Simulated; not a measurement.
# Ge8Er4Co4, PBE: a self-consistent calculation at fixed positions

Program: an electronic-structure code (development build), plane waves with its own PAW datasets. The cell is a known structure type with other elements put in, then strained and with its atoms displaced. It was generated, and needn't be a real material.

## Input

Lengths are in Å, energies in eV and positions fractional. Keys for the starting density, mixing and convergence are left out.

```yaml
crystal:
  lattice:
    - [-0.029874, -0.02132, 8.794655]
    - [4.075078, 0.020127, -0.014191]
    - [2.090367, 7.714043, -4.423489]
  atoms:
    - { symbol: Ge, position: [0.576853, 0.427125, 0.165187] }
    - { symbol: Ge, position: [0.412379, 0.578439, 0.828633] }
    - { symbol: Er, position: [0.72211, 0.780669, 0.42938] }
    - { symbol: Er, position: [0.281541, 0.2181, 0.552058] }
    - { symbol: Ge, position: [0.640336, 0.21358, 0.589337] }
    - { symbol: Ge, position: [0.058556, 0.787752, 0.420429] }
    - { symbol: Ge, position: [0.365763, 0.800476, 0.417291] }
    - { symbol: Ge, position: [0.951523, 0.237965, 0.58923] }
    - { symbol: Co, position: [0.384071, 0.355191, 0.284795] }
    - { symbol: Co, position: [0.1086, 0.64617, 0.716602] }
    - { symbol: Co, position: [0.609246, 0.657172, 0.708874] }
    - { symbol: Co, position: [0.889087, 0.351262, 0.289223] }
    - { symbol: Ge, position: [0.073402, 0.395826, 0.144246] }
    - { symbol: Ge, position: [0.930302, 0.575224, 0.852123] }
    - { symbol: Er, position: [0.273315, 0.010017, 0.004772] }
    - { symbol: Er, position: [0.733745, 0.000371, 0.997126] }
kpoints:
  mp_grid: { grid: [3, 5, 3], shift: [0.0, 0.5, 0.0] }
magnetization:
  spin_polarized: false
scf:
  occupations: { method: fermi_dirac }
  lower_state_search: "off"
hamiltonian:
  pseudopotentials: { kind: paw }
  xc: pbe
basis:
  ecutwfc: 420
```

## Result

- Free energy: -103216.0194 eV per cell, -6451.0012 eV per atom (its zero depends on the PAW datasets)
- Energy extrapolated to zero smearing: -103214.8648 eV per cell
- Valence electrons: 268
- k-points at the start of the run: 23
- Spin: not polarised

Electrons near each atom are the smooth valence density's integral over a sphere (radii in Å: Ge 1.40, Er 1.40, Co 1.39). The spheres may overlap, only waves up to 11 Å⁻¹ are summed, and the values aren't ionic charges.

| Atom | Electrons |
|---|---|
| Ge 1 | 13.15 |
| Ge 2 | 13.12 |
| Er 3 | 20.26 |
| Er 4 | 20.36 |
| Ge 5 | 13.21 |
| Ge 6 | 13.26 |
| Ge 7 | 13.28 |
| Ge 8 | 13.25 |
| Co 9 | 16.98 |
| Co 10 | 16.99 |
| Co 11 | 16.96 |
| Co 12 | 16.89 |
| Ge 13 | 13.10 |
| Ge 14 | 13.14 |
| Er 15 | 20.01 |
| Er 16 | 20.00 |

Long-wave Fourier components of the smooth valence density, as its integral over the cell times exp(-iG·r), in electrons:

| h k l | d, Å | Re | Im |
|---|---|---|---|
| 0 0 1 | 7.693 | -28.2 | -0.89 |
| 1 0 -1 | 7.651 | -2.80 | -0.80 |
| 1 0 0 | 7.619 | -3.78 | -1.65 |
| 1 0 -2 | 4.440 | 2.03 | -3.79 |
| 1 0 1 | 4.421 | -0.24 | 1.62 |
| 2 0 -1 | 4.397 | -28.6 | -2.44 |
| 0 1 1 | 3.949 | -22.1 | -3.80 |
| 0 1 0 | 3.929 | -22.3 | -2.47 |
| 0 0 2 | 3.846 | 10.8 | 0.68 |
| 2 0 -2 | 3.826 | -9.74 | 5.55 |
| 2 0 0 | 3.810 | -15.2 | 1.89 |
| 1 -1 -1 | 3.707 | -8.93 | 7.20 |
| 1 1 0 | 3.688 | -16.7 | -2.66 |
| 1 -1 -2 | 3.354 | 1.83 | -3.79 |

This state isn't known to be the ground state.
